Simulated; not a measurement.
# P2Bi2F2Ca2, PBE: a self-consistent calculation at fixed positions

Program: an electronic-structure code (development build), plane waves with its own PAW datasets. The cell is disordered. It was generated, and needn't be a real material.

## Input

Lengths are in Å, energies in eV and positions fractional. Keys for the starting density, mixing and convergence are left out.

```yaml
crystal:
  lattice:
    - [5.947996, 0.443816, 0.45789]
    - [-0.358398, 5.513199, 0.44004]
    - [-0.501704, -0.345346, 6.979807]
  atoms:
    - { symbol: P, position: [0.037197, 0.768093, 0.91826] }
    - { symbol: P, position: [0.517124, 0.109492, 0.304077] }
    - { symbol: Bi, position: [0.236339, 0.262961, 0.958589] }
    - { symbol: Bi, position: [0.540622, 0.755904, 0.982281] }
    - { symbol: F, position: [0.647753, 0.523527, 0.318346] }
    - { symbol: F, position: [0.298908, 0.112305, 0.596471] }
    - { symbol: Ca, position: [0.740376, 0.291056, 0.690326] }
    - { symbol: Ca, position: [0.194968, 0.64398, 0.443326] }
kpoints:
  mp_grid: { grid: [3, 3, 3], shift: [0.5, 0.5, 0.5] }
magnetization:
  spin_polarized: false
scf:
  occupations: { method: fermi_dirac }
  lower_state_search: "off"
hamiltonian:
  pseudopotentials: { kind: paw }
  xc: pbe
basis:
  ecutwfc: 420
```

## Result

- Free energy: -31554.6291 eV per cell, -3944.3286 eV per atom (its zero depends on the PAW datasets)
- Energy extrapolated to zero smearing: -31554.5427 eV per cell
- Valence electrons: 74
- k-points at the start of the run: 14
- Spin: not polarised

Electrons near each atom are the smooth valence density's integral over a sphere (radii in Å: P 1.39, Bi 1.40, F 0.96, Ca 1.40). The spheres may overlap, only waves up to 11 Å⁻¹ are summed, and the values aren't ionic charges.

| Atom | Electrons |
|---|---|
| P 1 | 4.15 |
| P 2 | 3.99 |
| Bi 3 | 12.70 |
| Bi 4 | 12.69 |
| F 5 | 6.60 |
| F 6 | 6.60 |
| Ca 7 | 8.26 |
| Ca 8 | 8.19 |

Long-wave Fourier components of the smooth valence density, as its integral over the cell times exp(-iG·r), in electrons:

| h k l | d, Å | Re | Im |
|---|---|---|---|
| 0 0 1 | 7.002 | 8.48 | 5.58 |
| 1 0 0 | 5.981 | -14.8 | -10.2 |
| 0 1 0 | 5.538 | -5.50 | -3.30 |
| 1 0 1 | 4.550 | -2.39 | 2.84 |
| 1 0 -1 | 4.546 | -6.97 | -6.79 |
| 0 1 1 | 4.419 | 12.0 | 9.88 |
| 0 1 -1 | 4.272 | -7.21 | -2.07 |
| 1 1 0 | 4.096 | -6.31 | -9.39 |
| 1 -1 0 | 4.033 | 3.44 | -2.90 |
| 1 1 1 | 3.576 | -11.4 | -8.69 |
| 1 -1 -1 | 3.532 | 14.7 | 15.6 |
| 0 0 2 | 3.501 | 14.3 | 8.81 |
| 1 1 -1 | 3.496 | -13.8 | -5.35 |
| 1 -1 1 | 3.458 | 15.4 | 11.9 |

This state isn't known to be the ground state.
